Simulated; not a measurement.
# Ni2O8H2, a composed functional: a self-consistent calculation at fixed positions

Program: an electronic-structure code (development build), plane waves with its own PAW datasets. The cell is a known structure type with other elements put in, then strained and with its atoms displaced. It was generated, and needn't be a real material.

## Input

Lengths are in Å, energies in eV and positions fractional. Keys for the starting density, mixing and convergence are left out.

```yaml
crystal:
  lattice:
    - [4.383595, 0.006379, 0.008746]
    - [0.007852, 5.368055, -0.010961]
    - [0.006881, -0.009505, 4.661455]
  atoms:
    - { symbol: Ni, position: [0.526774, 0.653697, 0.22516] }
    - { symbol: Ni, position: [0.499753, 0.330978, 0.746819] }
    - { symbol: O, position: [0.233266, 0.115548, 0.914379] }
    - { symbol: O, position: [0.780469, 0.113534, 0.574916] }
    - { symbol: O, position: [0.740404, 0.873672, 0.103891] }
    - { symbol: O, position: [0.224574, 0.877553, 0.434923] }
    - { symbol: O, position: [0.258844, 0.385141, 0.381911] }
    - { symbol: O, position: [0.738637, 0.348387, 0.091189] }
    - { symbol: O, position: [0.728785, 0.607008, 0.597279] }
    - { symbol: O, position: [0.256835, 0.62379, 0.889144] }
    - { symbol: H, position: [0.001735, 0.180931, 0.256034] }
    - { symbol: H, position: [0.008431, 0.820474, 0.750715] }
kpoints:
  mp_grid: { grid: [4, 4, 4], shift: [0.5, 0.0, 0.0] }
magnetization:
  spin_polarized: false
scf:
  occupations: { method: cold, width: 0.0146 }
  lower_state_search: "off"
hamiltonian:
  pseudopotentials: { kind: paw }
  xc:
    exchange: { pbe: { weight: 1.0, kappa: 0.897, mu: 0.2333 } }
    correlation: pbesol
basis:
  ecutwfc: 420
```

## Result

- Free energy: -16269.7339 eV per cell, -1355.8112 eV per atom (its zero depends on the PAW datasets)
- Energy extrapolated to zero smearing: -16269.7338 eV per cell
- Valence electrons: 86
- k-points at the start of the run: 32
- Spin: not polarised

Electrons near each atom are the smooth valence density's integral over a sphere (radii in Å: Ni 1.38, O 0.95, H 0.66). The spheres may overlap, only waves up to 11 Å⁻¹ are summed, and the values aren't ionic charges.

| Atom | Electrons |
|---|---|
| Ni 1 | 18.88 |
| Ni 2 | 18.52 |
| O 3 | 5.32 |
| O 4 | 5.31 |
| O 5 | 5.49 |
| O 6 | 5.26 |
| O 7 | 5.39 |
| O 8 | 5.43 |
| O 9 | 5.41 |
| O 10 | 5.40 |
| H 11 | 0.35 |
| H 12 | 0.34 |

Long-wave Fourier components of the smooth valence density, as its integral over the cell times exp(-iG·r), in electrons:

| h k l | d, Å | Re | Im |
|---|---|---|---|
| 0 1 0 | 5.368 | -15.8 | -1.16 |
| 0 0 1 | 4.661 | 1.51 | -0.02 |
| 1 0 0 | 4.384 | -28.6 | 2.44 |
| 0 1 -1 | 3.527 | -22.3 | 0.28 |
| 0 1 1 | 3.513 | 20.3 | 1.75 |
| 1 1 0 | 3.400 | 16.4 | -0.69 |
| 1 -1 0 | 3.390 | 18.4 | -1.10 |
| 1 0 1 | 3.199 | 0.46 | 0.19 |
| 1 0 -1 | 3.188 | -6.09 | 0.20 |
| 1 -1 1 | 2.749 | 22.1 | -1.10 |
| 1 1 1 | 2.747 | -21.6 | 0.35 |
| 1 1 -1 | 2.747 | 20.0 | -4.12 |
| 1 -1 -1 | 2.735 | -20.7 | 4.88 |
| 0 2 0 | 2.684 | -10.4 | -1.13 |

This state isn't known to be the ground state.
